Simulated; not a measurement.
# Si3Pd3Mn3, r2SCAN: a self-consistent calculation at fixed positions

Program: an electronic-structure code (development build), plane waves with its own PAW datasets. The cell is a known structure type with other elements put in, then strained and with its atoms displaced. It was generated, and needn't be a real material.

## Input

Lengths are in Å, energies in eV and positions fractional. Keys for the starting density, mixing and convergence are left out.

```yaml
crystal:
  lattice:
    - [3.362665, 5.708534, 0.111754]
    - [-3.333403, 5.69164, 0.095106]
    - [0.00897, 0.064347, 3.583792]
  atoms:
    - { symbol: Si, position: [0.345162, 0.324091, 0.031013] }
    - { symbol: Si, position: [0.640247, 0.682339, 0.983839] }
    - { symbol: Si, position: [0.974571, 0.00922, 0.510844] }
    - { symbol: Pd, position: [0.266548, 0.74093, 0.051746] }
    - { symbol: Pd, position: [0.735685, 0.001437, 0.915222] }
    - { symbol: Pd, position: [0.017622, 0.260053, 0.015241] }
    - { symbol: Mn, position: [0.608949, 0.405182, 0.519225] }
    - { symbol: Mn, position: [0.419594, 0.964558, 0.455022] }
    - { symbol: Mn, position: [0.983988, 0.580667, 0.495279] }
kpoints:
  mp_grid: { grid: [3, 3, 5], shift: [0.5, 0.0, 0.0] }
magnetization:
  spin_polarized: false
scf:
  occupations: { method: fermi_dirac }
  lower_state_search: "off"
hamiltonian:
  pseudopotentials: { kind: paw }
  xc: r2scan
basis:
  ecutwfc: 500
```

## Result

- Free energy: -34583.5950 eV per cell, -3842.6217 eV per atom (its zero depends on the PAW datasets)
- Energy extrapolated to zero smearing: -34583.3608 eV per cell
- Valence electrons: 111
- k-points at the start of the run: 23
- Spin: not polarised

Electrons near each atom are the smooth valence density's integral over a sphere (radii in Å: Si 1.40, Pd 1.40, Mn 1.40). The spheres may overlap, only waves up to 11 Å⁻¹ are summed, and the values aren't ionic charges.

| Atom | Electrons |
|---|---|
| Si 1 | 3.42 |
| Si 2 | 3.66 |
| Si 3 | 3.84 |
| Pd 4 | 17.51 |
| Pd 5 | 17.66 |
| Pd 6 | 17.47 |
| Mn 7 | 14.29 |
| Mn 8 | 14.37 |
| Mn 9 | 14.18 |

Long-wave Fourier components of the smooth valence density, as its integral over the cell times exp(-iG·r), in electrons:

| h k l | d, Å | Re | Im |
|---|---|---|---|
| 1 0 0 | 5.785 | 3.29 | 1.91 |
| 0 1 0 | 5.761 | 4.59 | 1.71 |
| 1 1 0 | 5.697 | 3.03 | -5.18 |
| 0 0 1 | 3.582 | 4.61 | -0.98 |
| 1 -1 0 | 3.348 | -25.6 | 7.73 |
| 2 1 0 | 3.311 | -28.5 | -4.59 |
| 1 2 0 | 3.297 | -18.4 | 5.01 |
| 1 1 1 | 3.083 | 4.19 | 1.21 |
| 1 0 1 | 3.077 | 1.22 | -5.22 |
| 0 1 1 | 3.061 | 18.7 | 0.75 |
| 0 1 -1 | 3.023 | 10.7 | -4.76 |
| 1 0 -1 | 3.015 | 25.9 | -5.45 |
| 1 1 -1 | 2.984 | 21.5 | 1.48 |
| 2 0 0 | 2.893 | 6.55 | -1.22 |

This state isn't known to be the ground state.
